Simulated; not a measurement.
# P2Ag2K4, PBE: a self-consistent calculation at fixed positions

Program: an electronic-structure code (development build), plane waves with its own PAW datasets. The cell matches entry 8103396 of the Crystallography Open Database, at 1.048 times its volume per atom.

## Input

Lengths are in Å, energies in eV and positions fractional. Keys for the starting density, mixing and convergence are left out.

```yaml
crystal:
  lattice:
    - [4.984343, 3.908034, 0.0]
    - [4.984343, -3.908034, 0.0]
    - [0.0, 0.0, -6.058621]
  atoms:
    - { symbol: P, position: [0.24794, 0.75206, 0.75] }
    - { symbol: P, position: [0.75206, 0.24794, 0.25] }
    - { symbol: Ag, position: [0.5, 0.5, 0.0] }
    - { symbol: Ag, position: [0.5, 0.5, 0.5] }
    - { symbol: K, position: [0.69043, 0.96835, 0.75] }
    - { symbol: K, position: [0.30957, 0.03165, 0.25] }
    - { symbol: K, position: [0.96835, 0.69043, 0.25] }
    - { symbol: K, position: [0.03165, 0.30957, 0.75] }
kpoints:
  mp_grid: { grid: [3, 3, 3], shift: [0.0, 0.0, 0.5] }
magnetization:
  spin_polarized: false
scf:
  occupations: { method: fermi_dirac }
  lower_state_search: "off"
hamiltonian:
  pseudopotentials: { kind: paw }
  xc: pbe
basis:
  ecutwfc: 420
```

## Result

- Free energy: -22846.5423 eV per cell, -2855.8178 eV per atom (its zero depends on the PAW datasets)
- Energy extrapolated to zero smearing: -22846.5422 eV per cell
- Valence electrons: 84
- k-points at the start of the run: 8
- Spin: not polarised

Electrons near each atom are the smooth valence density's integral over a sphere (radii in Å: P 1.39, Ag 1.40, K 1.40). The spheres may overlap, only waves up to 11 Å⁻¹ are summed, and the values aren't ionic charges.

| Atom | Electrons |
|---|---|
| P 1 | 4.40 |
| P 2 | 4.40 |
| Ag 3 | 18.10 |
| Ag 4 | 18.10 |
| K 5 | 7.84 |
| K 6 | 7.84 |
| K 7 | 7.84 |
| K 8 | 7.84 |

Long-wave Fourier components of the smooth valence density, as its integral over the cell times exp(-iG·r), in electrons:

| h k l | d, Å | Re | Im |
|---|---|---|---|
| 0 1 0 | 6.151 | -24.9 | 0.00 |
| 1 0 0 | 6.151 | -24.9 | 0.00 |
| 1 1 0 | 4.984 | 24.8 | 0.00 |
| 0 1 1 | 4.316 | 2.98 | 0.00 |
| 0 1 -1 | 4.316 | -2.98 | 0.00 |
| 1 0 1 | 4.316 | -2.98 | 0.00 |
| 1 0 -1 | 4.316 | 2.98 | 0.00 |
| 1 -1 0 | 3.908 | 19.3 | 0.00 |
| 1 -1 1 | 3.284 | -21.2 | 0.00 |
| 1 -1 -1 | 3.284 | 21.2 | 0.00 |
| 0 2 0 | 3.075 | 23.9 | 0.00 |
| 2 0 0 | 3.075 | 23.9 | 0.00 |
| 2 1 0 | 3.058 | -38.6 | 0.00 |
| 1 2 0 | 3.058 | -38.6 | 0.00 |

This state isn't known to be the ground state.
